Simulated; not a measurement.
# Zn2P2Ca, PBE: a self-consistent calculation at fixed positions

Program: an electronic-structure code (development build), plane waves with its own PAW datasets. The cell matches entry 7221217 of the Crystallography Open Database, at 1.029 times its volume per atom.

## Input

Lengths are in Å, energies in eV and positions fractional. Keys for the starting density, mixing and convergence are left out.

```yaml
crystal:
  lattice:
    - [2.03821, 3.530282, 0.0]
    - [-2.03821, 3.530282, 0.0]
    - [0.0, 0.0, 6.90104]
  atoms:
    - { symbol: Zn, position: [0.3333, 0.3334, 0.6318] }
    - { symbol: Zn, position: [0.6667, 0.6666, 0.3682] }
    - { symbol: P, position: [0.3333, 0.3334, 0.2606] }
    - { symbol: P, position: [0.6667, 0.6666, 0.7394] }
    - { symbol: Ca, position: [0.0, 0.0, 0.0] }
kpoints:
  mp_grid: { grid: [5, 5, 3], shift: [0.0, 0.0, 0.0] }
magnetization:
  spin_polarized: false
scf:
  occupations: { method: fermi_dirac }
  lower_state_search: "off"
hamiltonian:
  pseudopotentials: { kind: paw }
  xc: pbe
basis:
  ecutwfc: 420
```

## Result

- Free energy: -9969.8242 eV per cell, -1993.9648 eV per atom (its zero depends on the PAW datasets)
- Energy extrapolated to zero smearing: -9969.8236 eV per cell
- Valence electrons: 44
- k-points at the start of the run: 24
- Spin: not polarised

Electrons near each atom are the smooth valence density's integral over a sphere (radii in Å: Zn 1.40, P 1.39, Ca 1.40). The spheres may overlap, only waves up to 11 Å⁻¹ are summed, and the values aren't ionic charges.

| Atom | Electrons |
|---|---|
| Zn 1 | 11.31 |
| Zn 2 | 11.31 |
| P 3 | 4.63 |
| P 4 | 4.63 |
| Ca 5 | 8.45 |

Long-wave Fourier components of the smooth valence density, as its integral over the cell times exp(-iG·r), in electrons:

| h k l | d, Å | Re | Im |
|---|---|---|---|
| 0 0 1 | 6.901 | -6.84 | 0.00 |
| 0 1 0 | 3.530 | -5.28 | 0.00 |
| 1 0 0 | 3.530 | -5.27 | 0.00 |
| 1 1 0 | 3.530 | -5.27 | 0.00 |
| 0 0 2 | 3.450 | -0.06 | 0.00 |
| 0 1 1 | 3.143 | 19.3 | 0.00 |
| 0 1 -1 | 3.143 | 4.24 | 0.00 |
| 1 0 1 | 3.143 | 19.3 | 0.00 |
| 1 0 -1 | 3.143 | 4.23 | 0.00 |
| 1 1 1 | 3.143 | 4.23 | 0.00 |
| 1 1 -1 | 3.143 | 19.3 | 0.00 |
| 0 1 2 | 2.468 | -6.34 | 0.00 |
| 0 1 -2 | 2.468 | 19.0 | 0.00 |
| 1 0 2 | 2.468 | -6.34 | 0.00 |

This state isn't known to be the ground state.
